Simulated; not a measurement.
# Bi2Pd4Cl8Li2, PBE: a self-consistent calculation at fixed positions

Program: an electronic-structure code (development build), plane waves with its own PAW datasets. The cell is a known structure type with other elements put in, then strained and with its atoms displaced. It was generated, and needn't be a real material.

## Input

Lengths are in Å, energies in eV and positions fractional. Keys for the starting density, mixing and convergence are left out.

```yaml
crystal:
  lattice:
    - [8.240696, -0.01993, 0.009052]
    - [-0.01993, 8.291339, 0.020495]
    - [0.005705, 0.012918, 5.216295]
  atoms:
    - { symbol: Bi, position: [0.264658, 0.2406, 0.517833] }
    - { symbol: Bi, position: [0.755805, 0.740893, 0.502997] }
    - { symbol: Pd, position: [0.992659, 0.000556, 0.987363] }
    - { symbol: Pd, position: [0.484813, 0.012034, 0.010167] }
    - { symbol: Pd, position: [0.499799, 0.506938, 0.032156] }
    - { symbol: Pd, position: [0.9612, 0.506403, 0.022894] }
    - { symbol: Cl, position: [0.256365, 0.989571, 0.222198] }
    - { symbol: Cl, position: [0.543411, 0.269094, 0.200463] }
    - { symbol: Cl, position: [0.267713, 0.52003, 0.225021] }
    - { symbol: Cl, position: [0.961965, 0.254152, 0.263905] }
    - { symbol: Cl, position: [0.758384, 0.033767, 0.758051] }
    - { symbol: Cl, position: [0.038839, 0.740009, 0.80019] }
    - { symbol: Cl, position: [0.745566, 0.501524, 0.73382] }
    - { symbol: Cl, position: [0.480212, 0.744184, 0.720859] }
    - { symbol: Li, position: [0.741911, 0.257242, 0.513565] }
    - { symbol: Li, position: [0.250631, 0.766922, 0.481977] }
kpoints:
  mp_grid: { grid: [3, 2, 4], shift: [0.0, 0.5, 0.5] }
magnetization:
  spin_polarized: false
scf:
  occupations: { method: fermi_dirac, width: 0.0141 }
  lower_state_search: "off"
hamiltonian:
  pseudopotentials: { kind: paw }
  xc: pbe
basis:
  ecutwfc: 420
```

## Result

- Free energy: -61734.1955 eV per cell, -3858.3872 eV per atom (its zero depends on the PAW datasets)
- Energy extrapolated to zero smearing: -61734.1902 eV per cell
- Valence electrons: 164
- k-points at the start of the run: 12
- Spin: not polarised

Electrons near each atom are the smooth valence density's integral over a sphere (radii in Å: Bi 1.40, Pd 1.40, Cl 1.28, Li 1.40). The spheres may overlap, only waves up to 11 Å⁻¹ are summed, and the values aren't ionic charges.

| Atom | Electrons |
|---|---|
| Bi 1 | 12.62 |
| Bi 2 | 12.80 |
| Pd 3 | 17.30 |
| Pd 4 | 17.34 |
| Pd 5 | 17.55 |
| Pd 6 | 17.31 |
| Cl 7 | 6.43 |
| Cl 8 | 6.44 |
| Cl 9 | 6.39 |
| Cl 10 | 6.27 |
| Cl 11 | 6.34 |
| Cl 12 | 6.35 |
| Cl 13 | 6.47 |
| Cl 14 | 6.29 |
| Li 15 | 3.14 |
| Li 16 | 2.92 |

Long-wave Fourier components of the smooth valence density, as its integral over the cell times exp(-iG·r), in electrons:

| h k l | d, Å | Re | Im |
|---|---|---|---|
| 0 1 0 | 8.291 | -1.50 | 0.01 |
| 1 0 0 | 8.241 | -2.20 | 4.22 |
| 1 -1 0 | 5.859 | 14.0 | -8.95 |
| 1 1 0 | 5.831 | -10.6 | -4.30 |
| 0 0 1 | 5.216 | 36.7 | -3.62 |
| 0 1 1 | 4.425 | -15.2 | 5.22 |
| 1 0 1 | 4.412 | -13.8 | 3.99 |
| 0 1 -1 | 4.405 | 16.9 | -5.86 |
| 1 0 -1 | 4.403 | 15.6 | -2.53 |
| 0 2 0 | 4.146 | 31.5 | -8.67 |
| 2 0 0 | 4.120 | 28.5 | 13.5 |
| 1 -1 -1 | 3.900 | -14.7 | -8.05 |
| 1 1 1 | 3.897 | 15.3 | 0.45 |
| 1 -1 1 | 3.892 | -15.9 | -2.95 |

This state isn't known to be the ground state.
